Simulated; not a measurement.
# CuC2N2S2, r2SCAN: a self-consistent calculation at fixed positions

Program: an electronic-structure code (development build), plane waves with its own PAW datasets. The cell matches entry 1559345 of the Crystallography Open Database, at 0.996 times its volume per atom.

## Input

Lengths are in Å, energies in eV and positions fractional. Keys for the starting density, mixing and convergence are left out.

```yaml
crystal:
  lattice:
    - [3.91129804, 0.0, 0.0]
    - [-2.25275489, 5.18106457, 0.0]
    - [0.52062945, 1.10377439, 5.93632436]
  atoms:
    - { symbol: Cu, position: [0.0, 0.0, 0.0] }
    - { symbol: C, position: [0.73998, 0.51547, 0.78756] }
    - { symbol: C, position: [0.26002, 0.48453, 0.21244] }
    - { symbol: "N", position: [0.12878, 0.28463, 0.15861] }
    - { symbol: "N", position: [0.87122, 0.71537, 0.84139] }
    - { symbol: S, position: [0.54961, 0.22294, 0.71543] }
    - { symbol: S, position: [0.45039, 0.77706, 0.28457] }
kpoints:
  mp_grid: { grid: [5, 4, 3], shift: [0.0, 0.5, 0.5] }
magnetization:
  spin_polarized: false
scf:
  occupations: { method: fermi_dirac }
  lower_state_search: "off"
hamiltonian:
  pseudopotentials: { kind: paw }
  xc: r2scan
basis:
  ecutwfc: 500
```

## Result

- Free energy: -9713.9395 eV per cell, -1387.7056 eV per atom (its zero depends on the PAW datasets)
- Energy extrapolated to zero smearing: -9713.8952 eV per cell
- Valence electrons: 49
- k-points at the start of the run: 30
- Spin: not polarised

Electrons near each atom are the smooth valence density's integral over a sphere (radii in Å: Cu 1.40, C 1.06, N 1.02, S 1.32). The spheres may overlap, only waves up to 11 Å⁻¹ are summed, and the values aren't ionic charges.

| Atom | Electrons |
|---|---|
| Cu 1 | 18.85 |
| C 2 | 4.91 |
| C 3 | 4.91 |
| N 4 | 5.45 |
| N 5 | 5.45 |
| S 6 | 5.61 |
| S 7 | 5.61 |

Long-wave Fourier components of the smooth valence density, as the integral over the cell of the density times exp(-iG·r), in electrons:

| h k l | d, Å | Re | Im |
|---|---|---|---|
| 0 0 1 | 5.936 | 21.9 | 0.00 |
| 0 1 0 | 5.094 | 10.3 | 0.00 |
| 0 1 1 | 4.271 | 14.1 | 0.00 |
| 1 -1 0 | 3.724 | 17.8 | 0.00 |
| 0 1 -1 | 3.558 | 13.5 | 0.00 |
| 1 0 0 | 3.545 | 14.2 | 0.00 |
| 1 0 1 | 3.271 | 8.00 | 0.00 |
| 1 -1 1 | 3.193 | 31.9 | 0.00 |
| 1 -1 -1 | 3.117 | 3.51 | 0.00 |
| 0 0 2 | 2.968 | 3.27 | 0.00 |
| 1 0 -1 | 2.857 | 26.9 | 0.00 |
| 0 1 2 | 2.796 | 9.82 | 0.00 |
| 1 -2 0 | 2.656 | 10.3 | 0.00 |
| 0 2 0 | 2.547 | 7.89 | 0.00 |

This state isn't known to be the ground state.
